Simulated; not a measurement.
# AgTe, r2SCANh: a self-consistent calculation at fixed positions

Program: an electronic-structure code (development build), plane waves with its own PAW datasets. The cell is a known structure type with other elements put in, then strained and with its atoms displaced. It was generated, and needn't be a real material.

## Input

Lengths are in Å, energies in eV and positions fractional. Keys for the starting density, mixing and convergence are left out.

```yaml
crystal:
  lattice:
    - [0.050934, 2.892079, 2.855213]
    - [2.920056, -0.000188, 2.906336]
    - [2.907464, 2.930609, 0.012404]
  atoms:
    - { symbol: Ag, position: [0.983529, 0.031119, 0.954288] }
    - { symbol: Te, position: [0.24982, 0.266729, 0.221027] }
kpoints:
  mp_grid: { grid: [3, 3, 3], shift: [0, 0, 0] }
magnetization:
  spin_polarized: false
scf:
  occupations: { method: fermi_dirac }
hamiltonian:
  pseudopotentials: { kind: paw }
  xc: r2scanh
basis:
  ecutwfc: 500
```

## Result

The hybrid ran on the mesh above. Its free energy and density were then corrected to a 6×5×5 mesh, by adding the change that an r2SCAN run showed between the two meshes.

- Free energy: -14597.5198 eV per cell, -7298.7599 eV per atom (its zero depends on the PAW datasets)
- Valence electrons: 35
- k-points at the start of the run: 14
- Spin: not polarised

Electrons near each atom are the smooth valence density's integral over a sphere (radii in Å: Ag 1.40, Te 1.40). The spheres may overlap, only waves up to 11 Å⁻¹ are summed, and the values aren't ionic charges.

| Atom | Electrons |
|---|---|
| Ag 1 | 18.55 |
| Te 2 | 14.42 |

Long-wave Fourier components of the smooth valence density, as the integral over the cell of the density times exp(-iG·r), in electrons:

| h k l | d, Å | Re | Im |
|---|---|---|---|
| 0 1 0 | 3.363 | 12.3 | -12.9 |
| 1 1 1 | 3.363 | 12.5 | 12.9 |
| 0 0 1 | 3.343 | 14.8 | -6.21 |
| 1 0 0 | 3.284 | 13.3 | -8.69 |
| 1 0 1 | 2.911 | 2.42 | 3.05 |
| 0 1 1 | 2.888 | 3.16 | 0.42 |
| 1 1 0 | 2.874 | 3.17 | -0.18 |
| 1 1 2 | 2.064 | 13.7 | 5.65 |
| 1 2 1 | 2.060 | 14.9 | -0.17 |
| 0 1 -1 | 2.059 | 13.6 | -5.79 |
| 1 -1 0 | 2.036 | 14.3 | 3.18 |
| 2 1 1 | 2.031 | 14.2 | 3.00 |
| 1 0 -1 | 2.015 | 14.2 | -2.62 |
| 1 0 2 | 1.762 | 3.55 | 8.94 |

This state isn't known to be the ground state.
